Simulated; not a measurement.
# GeSrP2O8, PBEsol: a self-consistent calculation at fixed positions

Program: an electronic-structure code (development build), plane waves with its own PAW datasets. The cell is strained, with displaced atoms. It was generated, and needn't be a real material.

## Input

Lengths are in Å, energies in eV and positions fractional. Keys for the starting density, mixing and convergence are left out.

```yaml
crystal:
  lattice:
    - [3.895255, 2.607421, -0.010211]
    - [3.860061, -2.55282, -0.198831]
    - [0.708731, -0.269254, -7.57421]
  atoms:
    - { symbol: Ge, position: [0.001828, 0.00947, 0.992981] }
    - { symbol: Sr, position: [0.999175, 0.008407, 0.499996] }
    - { symbol: P, position: [0.364833, 0.367284, 0.798918] }
    - { symbol: P, position: [0.636783, 0.638122, 0.208495] }
    - { symbol: O, position: [0.232415, 0.232575, 0.95254] }
    - { symbol: O, position: [0.764159, 0.770778, 0.04317] }
    - { symbol: O, position: [0.307008, 0.311454, 0.604642] }
    - { symbol: O, position: [0.684999, 0.678219, 0.401128] }
    - { symbol: O, position: [0.725242, 0.238042, 0.818758] }
    - { symbol: O, position: [0.770944, 0.279899, 0.18865] }
    - { symbol: O, position: [0.276872, 0.760687, 0.181551] }
    - { symbol: O, position: [0.230146, 0.722127, 0.812032] }
kpoints:
  mp_grid: { grid: [4, 4, 3], shift: [0.5, 0.0, 0.0] }
magnetization:
  spin_polarized: false
scf:
  occupations: { method: gaussian, width: 0.0479 }
  lower_state_search: "off"
hamiltonian:
  pseudopotentials: { kind: paw }
  xc: pbesol
basis:
  ecutwfc: 420
```

## Result

- Free energy: -13720.1866 eV per cell, -1143.3489 eV per atom (its zero depends on the PAW datasets)
- Energy extrapolated to zero smearing: -13720.1866 eV per cell
- Valence electrons: 82
- k-points at the start of the run: 24
- Spin: not polarised

Electrons near each atom are the smooth valence density's integral over a sphere (radii in Å: Ge 1.40, Sr 1.40, P 1.39, O 0.95). The spheres may overlap, only waves up to 11 Å⁻¹ are summed, and the values aren't ionic charges.

| Atom | Electrons |
|---|---|
| Ge 1 | 14.50 |
| Sr 2 | 7.95 |
| P 3 | 9.79 |
| P 4 | 9.60 |
| O 5 | 6.07 |
| O 6 | 5.97 |
| O 7 | 5.78 |
| O 8 | 5.82 |
| O 9 | 5.93 |
| O 10 | 5.89 |
| O 11 | 5.89 |
| O 12 | 5.93 |

Long-wave Fourier components of the smooth valence density, as its integral over the cell times exp(-iG·r), in electrons:

| h k l | d, Å | Re | Im |
|---|---|---|---|
| 0 0 1 | 7.537 | 17.5 | 0.78 |
| 1 0 0 | 4.324 | 10.7 | -0.16 |
| 0 1 0 | 4.239 | 9.62 | -1.06 |
| 0 1 1 | 3.912 | 19.8 | 0.33 |
| 1 1 0 | 3.850 | 18.4 | -1.55 |
| 0 0 2 | 3.769 | 10.1 | 1.23 |
| 1 0 1 | 3.761 | 19.6 | 0.42 |
| 1 0 -1 | 3.740 | -4.27 | -0.81 |
| 1 1 1 | 3.610 | -4.14 | 0.05 |
| 0 1 -1 | 3.509 | -3.07 | -0.92 |
| 1 1 -1 | 3.272 | 19.7 | -0.07 |
| 0 1 2 | 3.012 | 15.0 | 0.04 |
| 1 1 2 | 2.872 | -4.35 | 0.10 |
| 1 0 2 | 2.850 | 12.3 | 0.92 |

This state isn't known to be the ground state.
